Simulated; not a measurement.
# SnRh, PBE with spin-orbit coupling: a self-consistent calculation at fixed positions

Program: an electronic-structure code (development build), plane waves with its own PAW datasets. The cell is a known structure type with other elements put in, at an estimated volume. It was generated, and needn't be a real material.

## Input

Lengths are in Å, energies in eV and positions fractional. Keys for the starting density, mixing and convergence are left out.

```yaml
crystal:
  lattice:
    - [3.26858274, 0.0, 0.0]
    - [0.0, 3.26858274, 0.0]
    - [0.0, 0.0, 3.26858274]
  atoms:
    - { symbol: Sn, position: [0.0, 0.0, 0.0] }
    - { symbol: Rh, position: [0.5, 0.5, 0.5], spin: 1, spin_axis: [0.22124, 0.91324, 0.34212] }
kpoints:
  mp_grid: { grid: [6, 6, 6], shift: [0.5, 0.5, 0.5] }
magnetization:
  noncollinear: true
  spin_orbit: true
scf:
  occupations: { method: gaussian, width: 0.0235 }
hamiltonian:
  pseudopotentials: { kind: paw_fr }
  xc: pbe
basis:
  ecutwfc: 420
```

## Result

- Free energy: -12431.6491 eV per cell, -6215.8246 eV per atom (its zero depends on the PAW datasets)
- Energy extrapolated to zero smearing: -12431.6488 eV per cell
- Valence electrons: 31
- k-points at the start of the run: 108
- Spin: spinor wavefunctions
- Total spin moment of the cell: about (0.0, 0.1, 0.0) μB

Electrons near each atom are the smooth valence density's integral over a sphere (radii in Å: Sn 1.40, Rh 1.40). The spheres may overlap, only waves up to 11 Å⁻¹ are summed, and the values aren't ionic charges. The spin moments are the program's own, under a smooth weight round each atom that overlaps its neighbours', so an atom can show some of a neighbour's spin and they needn't add up to the total.

| Atom | Electrons | Spin moment (x, y, z), μB |
|---|---|---|
| Sn 1 | 12.33 | 0.00, 0.03, 0.00 |
| Rh 2 | 16.28 | 0.00, 0.03, 0.00 |

Long-wave Fourier components of the smooth valence density, as the integral over the cell of the density times exp(-iG·r), in electrons:

| h k l | d, Å | Re | Im |
|---|---|---|---|
| 0 0 1 | 3.269 | -2.79 | 0.00 |
| 0 1 0 | 3.269 | -2.79 | 0.00 |
| 1 0 0 | 3.269 | -2.79 | 0.00 |
| 0 1 1 | 2.311 | 14.4 | 0.00 |
| 0 1 -1 | 2.311 | 14.4 | 0.00 |
| 1 0 1 | 2.311 | 14.4 | 0.00 |
| 1 0 -1 | 2.311 | 14.4 | 0.00 |
| 1 1 0 | 2.311 | 14.4 | 0.00 |
| 1 -1 0 | 2.311 | 14.4 | 0.00 |
| 1 1 1 | 1.887 | -1.24 | 0.00 |
| 1 1 -1 | 1.887 | -1.24 | 0.00 |
| 1 -1 1 | 1.887 | -1.24 | 0.00 |
| 1 -1 -1 | 1.887 | -1.24 | 0.00 |
| 0 0 2 | 1.634 | 8.49 | 0.00 |

This state isn't known to be the ground state.
